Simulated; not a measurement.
# PrMg, a composed functional: a self-consistent calculation at fixed positions

Program: an electronic-structure code (development build), plane waves with its own PAW datasets. The cell matches entry 1523862 of the Crystallography Open Database, at 1.006 times its volume per atom.

## Input

Lengths are in Å, energies in eV and positions fractional. Keys for the starting density, mixing and convergence are left out.

```yaml
crystal:
  lattice:
    - [3.905377, 0.0, 0.0]
    - [0.0, 3.905377, 0.0]
    - [0.0, 0.0, 3.905377]
  atoms:
    - { symbol: Pr, position: [0.5, 0.5, 0.5], spin: 2.0 }
    - { symbol: Mg, position: [0.0, 0.0, 0.0] }
kpoints:
  mp_grid: { grid: [3, 3, 3], shift: [0, 0, 0] }
magnetization:
  spin_polarized: true
scf:
  occupations: { method: fermi_dirac }
hamiltonian:
  pseudopotentials: { kind: paw }
  xc:
    exchange: pbe
    correlation: pbe
    exx: { coeff: 0.211, omega: 0.289 }
basis:
  ecutwfc: 420
```

## Result

The hybrid ran on the mesh above. Its free energy and density were then corrected to a 5×5×5 mesh, by adding the change that a PBE run showed between the two meshes.

- Free energy: -8861.4424 eV per cell, -4430.7212 eV per atom (its zero depends on the PAW datasets)
- Valence electrons: 23
- Spin: collinear
- Total spin moment of the cell: about 2.7 μB

Electrons near each atom are the smooth valence density's integral over a sphere (radii in Å: Pr 1.40, Mg 1.40). The spheres may overlap, only waves up to 11 Å⁻¹ are summed, and the values aren't ionic charges. The spin moments are the program's own, from other spheres that don't overlap.

| Atom | Electrons | Spin moment, μB |
|---|---|---|
| Pr 1 | 10.35 | 2.15 |
| Mg 2 | 8.94 | 0.00 |

Long-wave Fourier components of the smooth valence density, as its integral over the cell times exp(-iG·r), in electrons:

| h k l | d, Å | Re | Im |
|---|---|---|---|
| 0 0 1 | 3.905 | 0.39 | 0.00 |
| 0 1 0 | 3.905 | 0.39 | 0.00 |
| 1 0 0 | 3.905 | 0.39 | 0.00 |
| 0 1 1 | 2.761 | 11.7 | 0.00 |
| 0 1 -1 | 2.761 | 11.7 | 0.00 |
| 1 0 1 | 2.761 | 11.7 | 0.00 |
| 1 0 -1 | 2.761 | 11.7 | 0.00 |
| 1 1 0 | 2.761 | 11.7 | 0.00 |
| 1 -1 0 | 2.761 | 11.7 | 0.00 |
| 1 1 1 | 2.255 | 2.74 | 0.00 |
| 1 1 -1 | 2.255 | 2.74 | 0.00 |
| 1 -1 1 | 2.255 | 2.74 | 0.00 |
| 1 -1 -1 | 2.255 | 2.69 | 0.00 |
| 0 0 2 | 1.953 | 7.99 | 0.00 |

This state isn't known to be the ground state. An open f shell has many self-consistent states, and a run often ends in a higher one.
